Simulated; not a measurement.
# Pt8Eu4, PBE: a self-consistent calculation at fixed positions

Program: an electronic-structure code (development build), plane waves with its own PAW datasets. The cell matches entry 1524328 of the Crystallography Open Database, at 0.961 times its volume per atom.

## Input

Lengths are in Å, energies in eV and positions fractional. Keys for the starting density, mixing and convergence are left out.

```yaml
crystal:
  lattice:
    - [3.76996353, 3.76996353, 7.53992707]
    - [7.53992707, 3.76996353, 3.76996353]
    - [3.76996353, 7.53992707, 3.76996353]
  atoms:
    - { symbol: Pt, position: [0.3125, 0.3125, 0.3125] }
    - { symbol: Pt, position: [0.8125, 0.8125, 0.8125] }
    - { symbol: Pt, position: [0.0625, 0.5625, 0.0625] }
    - { symbol: Pt, position: [0.5625, 0.0625, 0.5625] }
    - { symbol: Pt, position: [0.0625, 0.5625, 0.5625] }
    - { symbol: Pt, position: [0.5625, 0.0625, 0.0625] }
    - { symbol: Pt, position: [0.0625, 0.0625, 0.5625] }
    - { symbol: Pt, position: [0.5625, 0.5625, 0.0625] }
    - { symbol: Eu, position: [0.0, 0.0, 0.0], spin: 7.0 }
    - { symbol: Eu, position: [0.5, 0.5, 0.5], spin: 7.0 }
    - { symbol: Eu, position: [0.125, 0.125, 0.125], spin: 7.0 }
    - { symbol: Eu, position: [0.625, 0.625, 0.625], spin: 7.0 }
kpoints:
  mp_grid: { grid: [4, 4, 4], shift: [0.0, 0.0, 0.0] }
magnetization:
  spin_polarized: true
scf:
  occupations: { method: fermi_dirac, width: 0.0747 }
hamiltonian:
  pseudopotentials: { kind: paw }
  xc: pbe
basis:
  ecutwfc: 420
```

## Result

- Free energy: -135261.0075 eV per cell, -11271.7506 eV per atom (its zero depends on the PAW datasets)
- Energy extrapolated to zero smearing: -135260.8543 eV per cell
- Valence electrons: 212
- k-points at the start of the run: 13
- Spin: collinear

Electrons near each atom are the smooth valence density's integral over a sphere (radii in Å: Pt 1.40, Eu 1.40). The spheres may overlap, only waves up to 11 Å⁻¹ are summed, and the values aren't ionic charges. The spin moments are the program's own, from other spheres that don't overlap.

| Atom | Electrons | Spin moment, μB |
|---|---|---|
| Pt 1 | 17.24 | -0.04 |
| Pt 2 | 17.24 | -0.04 |
| Pt 3 | 17.25 | -0.04 |
| Pt 4 | 17.25 | -0.04 |
| Pt 5 | 17.25 | -0.04 |
| Pt 6 | 17.25 | -0.04 |
| Pt 7 | 17.25 | -0.04 |
| Pt 8 | 17.25 | -0.04 |
| Eu 9 | 14.96 | 6.66 |
| Eu 10 | 14.96 | 6.66 |
| Eu 11 | 14.96 | 6.66 |
| Eu 12 | 14.96 | 6.66 |

Long-wave Fourier components of the smooth valence density, as its integral over the cell times exp(-iG·r), in electrons:

| h k l | d, Å | Re | Im |
|---|---|---|---|
| 1 0 1 | 4.353 | -14.5 | 14.5 |
| 0 1 1 | 4.353 | -14.5 | 14.5 |
| 1 1 0 | 4.353 | -14.5 | 14.5 |
| 2 2 2 | 4.353 | -14.5 | -14.5 |
| 0 1 -1 | 2.666 | 34.3 | 0.00 |
| 1 0 -1 | 2.666 | 34.3 | 0.00 |
| 1 -1 0 | 2.666 | 34.3 | 0.00 |
| 2 3 3 | 2.666 | 34.3 | 0.00 |
| 3 2 3 | 2.666 | 34.3 | 0.00 |
| 3 3 2 | 2.666 | 34.3 | 0.00 |
| 0 0 2 | 2.273 | 36.6 | -36.6 |
| 0 2 0 | 2.273 | 36.6 | -36.6 |
| 2 0 0 | 2.273 | 36.6 | -36.6 |
| 1 2 3 | 2.273 | 36.6 | 36.6 |

This state isn't known to be the ground state.
